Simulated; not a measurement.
# MoP6ReSr2, PBE0: a self-consistent calculation at fixed positions

Program: an electronic-structure code (development build), plane waves with its own PAW datasets. The cell is a known structure type with other elements put in, at an estimated volume. It was generated, and needn't be a real material.

## Input

Lengths are in Å, energies in eV and positions fractional. Keys for the starting density, mixing and convergence are left out.

```yaml
crystal:
  lattice:
    - [0.0, 4.588702, 4.588702]
    - [4.588702, 0.0, 4.588702]
    - [4.588702, 4.588702, 0.0]
  atoms:
    - { symbol: Mo, position: [0.0, 0.0, 0.0] }
    - { symbol: P, position: [0.75, 0.25, 0.25] }
    - { symbol: P, position: [0.25, 0.75, 0.25] }
    - { symbol: P, position: [0.25, 0.75, 0.75] }
    - { symbol: P, position: [0.75, 0.25, 0.75] }
    - { symbol: P, position: [0.25, 0.25, 0.75] }
    - { symbol: P, position: [0.75, 0.75, 0.25] }
    - { symbol: Re, position: [0.5, 0.5, 0.5] }
    - { symbol: Sr, position: [0.25, 0.25, 0.25] }
    - { symbol: Sr, position: [0.75, 0.75, 0.75] }
kpoints:
  mp_grid: { grid: [2, 2, 2], shift: [0, 0, 0] }
magnetization:
  spin_polarized: false
scf:
  occupations: { method: gaussian, width: 0.0877 }
hamiltonian:
  pseudopotentials: { kind: paw }
  xc: pbe0
basis:
  ecutwfc: 420
```

## Result

The hybrid ran on the mesh above. Its free energy and density were then corrected to a 4×4×4 mesh, by adding the change that a PBE run showed between the two meshes.

- Free energy: -27455.4479 eV per cell, -2745.5448 eV per atom (its zero depends on the PAW datasets)
- Valence electrons: 79
- k-points at the start of the run: 3
- Spin: not polarised

Electrons near each atom are the smooth valence density's integral over a sphere (radii in Å: Mo 1.40, P 1.39, Re 1.40, Sr 1.40). The spheres may overlap, only waves up to 11 Å⁻¹ are summed, and the values aren't ionic charges.

| Atom | Electrons |
|---|---|
| Mo 1 | 13.30 |
| P 2 | 4.81 |
| P 3 | 4.81 |
| P 4 | 4.81 |
| P 5 | 4.81 |
| P 6 | 4.81 |
| P 7 | 4.81 |
| Re 8 | 14.25 |
| Sr 9 | 8.01 |
| Sr 10 | 8.01 |

Long-wave Fourier components of the smooth valence density, as its integral over the cell times exp(-iG·r), in electrons:

| h k l | d, Å | Re | Im |
|---|---|---|---|
| 0 0 1 | 5.299 | -0.80 | 0.00 |
| 0 1 0 | 5.299 | -0.80 | 0.00 |
| 1 0 0 | 5.299 | -0.80 | 0.00 |
| 1 1 1 | 5.299 | -0.80 | 0.00 |
| 0 1 1 | 4.589 | 15.0 | 0.00 |
| 1 0 1 | 4.589 | 15.0 | 0.00 |
| 1 1 0 | 4.589 | 15.0 | 0.00 |
| 0 1 -1 | 3.245 | 22.9 | 0.00 |
| 1 0 -1 | 3.245 | 22.9 | 0.00 |
| 1 1 2 | 3.245 | 22.9 | 0.00 |
| 1 2 1 | 3.245 | 22.9 | 0.00 |
| 1 -1 0 | 3.245 | 22.9 | 0.00 |
| 2 1 1 | 3.245 | 22.9 | 0.00 |
| 0 1 2 | 2.767 | -0.48 | 0.00 |

This state isn't known to be the ground state.
